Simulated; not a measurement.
# AuRuSe2, r2SCAN with spin-orbit coupling: a self-consistent calculation at fixed positions

Program: an electronic-structure code (development build), plane waves with its own PAW datasets. The cell is a known structure type with other elements put in, at an estimated volume. It was generated, and needn't be a real material.

## Input

Lengths are in Å, energies in eV and positions fractional. Keys for the starting density, mixing and convergence are left out.

```yaml
crystal:
  lattice:
    - [1.852156, 3.208028, 0.0]
    - [-1.852156, 3.208028, 0.0]
    - [-1.852156, 1.069339, 7.610449]
  atoms:
    - { symbol: Au, position: [0.8327, 0.3346, 0.4982] }
    - { symbol: Ru, position: [0.3333, 0.3334, 0.9999], spin: 2, spin_axis: [-0.23429, 0.13527, 0.96271] }
    - { symbol: Se, position: [0.9403, 0.1194, 0.821] }
    - { symbol: Se, position: [0.7253, 0.5494, 0.176] }
kpoints:
  mp_grid: { grid: [6, 6, 3], shift: [0.0, 0.0, 0.0] }
magnetization:
  noncollinear: true
  spin_orbit: true
scf:
  occupations: { method: fermi_dirac, width: 0.0625 }
hamiltonian:
  pseudopotentials: { kind: paw_fr }
  xc: r2scan
basis:
  ecutwfc: 500
```

## Result

- Free energy: -29972.9743 eV per cell, -7493.2436 eV per atom (its zero depends on the PAW datasets)
- Energy extrapolated to zero smearing: -29972.9546 eV per cell
- Valence electrons: 67
- k-points at the start of the run: 108
- Spin: spinor wavefunctions
- Total spin moment of the cell: about (-0.2, 0.1, 0.8) μB

Electrons near each atom are the smooth valence density's integral over a sphere (radii in Å: Au 1.40, Ru 1.40, Se 1.40). The spheres may overlap, only waves up to 11 Å⁻¹ are summed, and the values aren't ionic charges. The spin moments are the program's own, under a smooth weight round each atom that overlaps its neighbours', so an atom can show some of a neighbour's spin and they needn't add up to the total.

| Atom | Electrons | Spin moment (x, y, z), μB |
|---|---|---|
| Au 1 | 17.79 | 0.00, 0.00, 0.01 |
| Ru 2 | 15.19 | -0.12, 0.07, 0.53 |
| Se 3 | 15.20 | -0.02, 0.01, 0.08 |
| Se 4 | 15.21 | -0.02, 0.01, 0.07 |

Long-wave Fourier components of the smooth valence density, as its integral over the cell times exp(-iG·r), in electrons:

| h k l | d, Å | Re | Im |
|---|---|---|---|
| 0 0 1 | 7.610 | 10.2 | -0.06 |
| 0 0 2 | 3.805 | 10.3 | 0.05 |
| 1 1 0 | 3.177 | 9.72 | -17.1 |
| 0 1 1 | 3.177 | 9.74 | 17.0 |
| 1 0 0 | 3.177 | 9.72 | 17.1 |
| 0 1 0 | 3.088 | -13.5 | -23.1 |
| 1 0 -1 | 3.088 | -13.5 | -23.1 |
| 1 1 1 | 3.088 | -13.5 | 23.1 |
| 1 1 -1 | 2.797 | -0.68 | 1.04 |
| 0 1 2 | 2.797 | -0.67 | -1.04 |
| 1 0 1 | 2.797 | -0.68 | -1.04 |
| 0 1 -1 | 2.625 | -8.75 | -14.9 |
| 1 0 -2 | 2.625 | -8.75 | -14.9 |
| 1 1 2 | 2.625 | -8.75 | 14.9 |

This state isn't known to be the ground state.
